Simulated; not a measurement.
# Fe3As3Mn3, PBE +U: a self-consistent calculation at fixed positions

Program: an electronic-structure code (development build), plane waves with its own PAW datasets. The cell is disordered. It was generated, and needn't be a real material.

## Input

Lengths are in Å, energies in eV and positions fractional. Keys for the starting density, mixing and convergence are left out.

```yaml
crystal:
  lattice:
    - [5.463159, 0.657073, 0.689827]
    - [-0.430228, 4.632693, -0.549648]
    - [-0.044699, -0.734706, 4.819609]
  atoms:
    - { symbol: Fe, position: [0.912686, 0.700868, 0.205052] }
    - { symbol: Fe, position: [0.637549, 0.57991, 0.838817] }
    - { symbol: Fe, position: [0.526533, 0.524105, 0.360251] }
    - { symbol: As, position: [0.002518, 0.305046, 0.659201] }
    - { symbol: As, position: [0.265576, 0.414806, 0.998374] }
    - { symbol: As, position: [0.3404, 0.9558, 0.05252] }
    - { symbol: Mn, position: [0.621057, 0.062743, 0.54104] }
    - { symbol: Mn, position: [0.157062, 0.812702, 0.613804] }
    - { symbol: Mn, position: [0.771556, 0.111757, 0.022156] }
kpoints:
  mp_grid: { grid: [3, 4, 4], shift: [0.5, 0.0, 0.0] }
magnetization:
  spin_polarized: false
scf:
  occupations: { method: gaussian, width: 0.1286 }
  lower_state_search: "off"
hamiltonian:
  pseudopotentials: { kind: paw }
  xc: pbe
  hubbard:
    projectors: all-electron-ortho-atomic
    sites: [{ species: Mn, l: d, u_eff: 2.24 }]
basis:
  ecutwfc: 420
```

## Result

- Free energy: -39692.4274 eV per cell, -4410.2697 eV per atom (its zero depends on the PAW datasets)
- Energy extrapolated to zero smearing: -39692.3652 eV per cell
- Valence electrons: 138
- k-points at the start of the run: 26
- Spin: not polarised

Electrons near each atom are the smooth valence density's integral over a sphere (radii in Å: Fe 1.40, As 1.40, Mn 1.40). The spheres may overlap, only waves up to 11 Å⁻¹ are summed, and the values aren't ionic charges.

| Atom | Electrons |
|---|---|
| Fe 1 | 15.94 |
| Fe 2 | 16.22 |
| Fe 3 | 15.96 |
| As 4 | 14.51 |
| As 5 | 14.78 |
| As 6 | 14.49 |
| Mn 7 | 14.66 |
| Mn 8 | 14.68 |
| Mn 9 | 14.76 |

Eigenvalues of the Hubbard occupation matrices (for one spin):

- Mn 7 3d: 0.46 0.57 0.61 0.66 0.71
- Mn 8 3d: 0.35 0.56 0.64 0.73 0.76
- Mn 9 3d: 0.50 0.51 0.57 0.69 0.74

Long-wave Fourier components of the smooth valence density, as its integral over the cell times exp(-iG·r), in electrons:

| h k l | d, Å | Re | Im |
|---|---|---|---|
| 1 0 0 | 5.516 | -6.98 | 7.89 |
| 0 0 1 | 4.677 | 10.5 | 4.26 |
| 0 1 0 | 4.515 | -6.44 | 5.82 |
| 0 1 -1 | 3.793 | -12.4 | -4.53 |
| 1 0 1 | 3.764 | 1.43 | 2.07 |
| 1 1 0 | 3.563 | 8.34 | 1.39 |
| 1 -1 0 | 3.429 | -1.28 | -0.45 |
| 1 0 -1 | 3.399 | -4.18 | -8.50 |
| 1 -1 1 | 3.202 | -3.83 | -5.15 |
| 1 1 -1 | 3.054 | -25.4 | -4.77 |
| 0 1 1 | 2.887 | 8.43 | -1.12 |
| 2 0 0 | 2.758 | -3.26 | -10.9 |
| 1 1 1 | 2.656 | 6.23 | 3.85 |
| 2 0 1 | 2.490 | -3.32 | 20.6 |

This state isn't known to be the ground state.
